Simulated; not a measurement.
# Yb4Rh4Hg4, PBE: a self-consistent calculation at fixed positions

Program: an electronic-structure code (development build), plane waves with its own PAW datasets. The cell is a known structure type with other elements put in, at an estimated volume. It was generated, and needn't be a real material.

## Input

Lengths are in Å, energies in eV and positions fractional. Keys for the starting density, mixing and convergence are left out.

```yaml
crystal:
  lattice:
    - [7.25072, 0.0, 0.0]
    - [0.0, 4.424859, 0.0]
    - [0.0, 0.0, 8.464715]
  atoms:
    - { symbol: Yb, position: [0.03427, 0.25, 0.67825] }
    - { symbol: Yb, position: [0.46573, 0.75, 0.17825] }
    - { symbol: Yb, position: [0.53427, 0.25, 0.82175] }
    - { symbol: Yb, position: [0.96573, 0.75, 0.32175] }
    - { symbol: Rh, position: [0.2647, 0.25, 0.37582] }
    - { symbol: Rh, position: [0.2353, 0.75, 0.87582] }
    - { symbol: Rh, position: [0.7647, 0.25, 0.12418] }
    - { symbol: Rh, position: [0.7353, 0.75, 0.62418] }
    - { symbol: Hg, position: [0.13678, 0.25, 0.05922] }
    - { symbol: Hg, position: [0.36322, 0.75, 0.55922] }
    - { symbol: Hg, position: [0.63678, 0.25, 0.44078] }
    - { symbol: Hg, position: [0.86322, 0.75, 0.94078] }
kpoints:
  mp_grid: { grid: [3, 4, 2], shift: [0.0, 0.5, 0.0] }
magnetization:
  spin_polarized: false
scf:
  occupations: { method: fermi_dirac }
  lower_state_search: "off"
hamiltonian:
  pseudopotentials: { kind: paw }
  xc: pbe
basis:
  ecutwfc: 420
```

## Result

- Free energy: -136050.4302 eV per cell, -11337.5359 eV per atom (its zero depends on the PAW datasets)
- Energy extrapolated to zero smearing: -136050.1037 eV per cell
- Valence electrons: 244
- k-points at the start of the run: 8
- Spin: not polarised

Electrons near each atom are the smooth valence density's integral over a sphere (radii in Å: Yb 1.40, Rh 1.40, Hg 1.40). The spheres may overlap, only waves up to 11 Å⁻¹ are summed, and the values aren't ionic charges.

| Atom | Electrons |
|---|---|
| Yb 1 | 21.96 |
| Yb 2 | 21.96 |
| Yb 3 | 21.96 |
| Yb 4 | 21.96 |
| Rh 5 | 16.19 |
| Rh 6 | 16.19 |
| Rh 7 | 16.19 |
| Rh 8 | 16.19 |
| Hg 9 | 18.68 |
| Hg 10 | 18.68 |
| Hg 11 | 18.68 |
| Hg 12 | 18.68 |

Long-wave Fourier components of the smooth valence density, as its integral over the cell times exp(-iG·r), in electrons:

| h k l | d, Å | Re | Im |
|---|---|---|---|
| 1 0 1 | 5.507 | 9.97 | 0.00 |
| 1 0 -1 | 5.507 | 9.97 | 0.00 |
| 0 0 2 | 4.232 | -1.60 | 0.00 |
| 0 1 1 | 3.921 | 9.28 | 0.00 |
| 0 1 -1 | 3.921 | -9.28 | 0.00 |
| 1 0 2 | 3.655 | 7.71 | 0.00 |
| 1 0 -2 | 3.655 | -7.71 | 0.00 |
| 2 0 0 | 3.625 | 8.76 | 0.00 |
| 1 1 1 | 3.449 | 1.26 | 0.00 |
| 1 1 -1 | 3.449 | 1.26 | 0.00 |
| 1 -1 1 | 3.449 | -1.26 | 0.00 |
| 1 -1 -1 | 3.449 | -1.26 | 0.00 |
| 2 0 1 | 3.333 | 12.6 | 0.00 |
| 2 0 -1 | 3.333 | -12.6 | 0.00 |

This state isn't known to be the ground state.
